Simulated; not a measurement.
# Tl2Hg6Ni4, a composed functional: a self-consistent calculation at fixed positions

Program: an electronic-structure code (development build), plane waves with its own PAW datasets. The cell is a stack of two films. It was generated, and needn't be a real material.

## Input

Lengths are in Å, energies in eV and positions fractional. Keys for the starting density, mixing and convergence are left out.

```yaml
crystal:
  lattice:
    - [4.029479, 0.017309, -0.000998]
    - [0.01497, 3.480221, -0.005734]
    - [-0.004022, -0.026709, 15.984697]
  atoms:
    - { symbol: Tl, position: [0.428759, 0.172853, 0.060524] }
    - { symbol: Tl, position: [0.435019, 0.164016, 0.305509] }
    - { symbol: Hg, position: [0.950965, 0.648692, 0.17977] }
    - { symbol: Hg, position: [0.93971, 0.672586, 0.426148] }
    - { symbol: Ni, position: [0.444498, 0.445422, 0.55306] }
    - { symbol: Ni, position: [0.432155, 0.462533, 0.805029] }
    - { symbol: Ni, position: [0.898094, 0.487182, 0.680653] }
    - { symbol: Ni, position: [0.901768, 0.441029, 0.933128] }
    - { symbol: Hg, position: [0.911422, 0.995386, 0.554274] }
    - { symbol: Hg, position: [0.909584, 0.943519, 0.804673] }
    - { symbol: Hg, position: [0.425839, 0.936883, 0.680149] }
    - { symbol: Hg, position: [0.421957, 0.934534, 0.930275] }
kpoints:
  mp_grid: { grid: [5, 5, 2], shift: [0.5, 0.0, 0.5] }
magnetization:
  spin_polarized: false
scf:
  occupations: { method: cold, width: 0.1357 }
  lower_state_search: "off"
hamiltonian:
  pseudopotentials: { kind: paw }
  xc: { exchange: r2scan, correlation: pbesol }
basis:
  ecutwfc: 500
```

## Result

- Free energy: -129390.9386 eV per cell, -10782.5782 eV per atom (its zero depends on the PAW datasets)
- Energy extrapolated to zero smearing: -129390.9492 eV per cell
- Valence electrons: 218
- k-points at the start of the run: 25
- Spin: not polarised

Electrons near each atom are the smooth valence density's integral over a sphere (radii in Å: Tl 1.40, Hg 1.40, Ni 1.38). The spheres may overlap, only waves up to 11 Å⁻¹ are summed, and the values aren't ionic charges.

| Atom | Electrons |
|---|---|
| Tl 1 | 11.60 |
| Tl 2 | 11.22 |
| Hg 3 | 18.54 |
| Hg 4 | 18.76 |
| Ni 5 | 17.60 |
| Ni 6 | 17.75 |
| Ni 7 | 17.79 |
| Ni 8 | 17.57 |
| Hg 9 | 19.06 |
| Hg 10 | 18.96 |
| Hg 11 | 18.96 |
| Hg 12 | 19.16 |

Long-wave Fourier components of the smooth valence density, as its integral over the cell times exp(-iG·r), in electrons:

| h k l | d, Å | Re | Im |
|---|---|---|---|
| 0 0 1 | 15.985 | -6.24 | 54.0 |
| 0 0 2 | 7.992 | -0.41 | -0.01 |
| 0 0 3 | 5.328 | -11.0 | 17.9 |
| 1 0 0 | 4.029 | 7.56 | 11.5 |
| 0 0 4 | 3.996 | -2.50 | 12.3 |
| 1 0 -1 | 3.908 | -6.43 | 5.24 |
| 1 0 1 | 3.907 | -13.3 | -18.4 |
| 1 0 -2 | 3.599 | -0.26 | 0.39 |
| 1 0 2 | 3.597 | -0.21 | 1.24 |
| 0 1 0 | 3.480 | -10.4 | 11.2 |
| 0 1 -1 | 3.403 | 0.75 | -9.59 |
| 0 1 1 | 3.398 | 6.34 | -4.79 |
| 1 0 -3 | 3.215 | -20.3 | -0.02 |
| 1 0 3 | 3.213 | -20.1 | -14.8 |

This state isn't known to be the ground state.
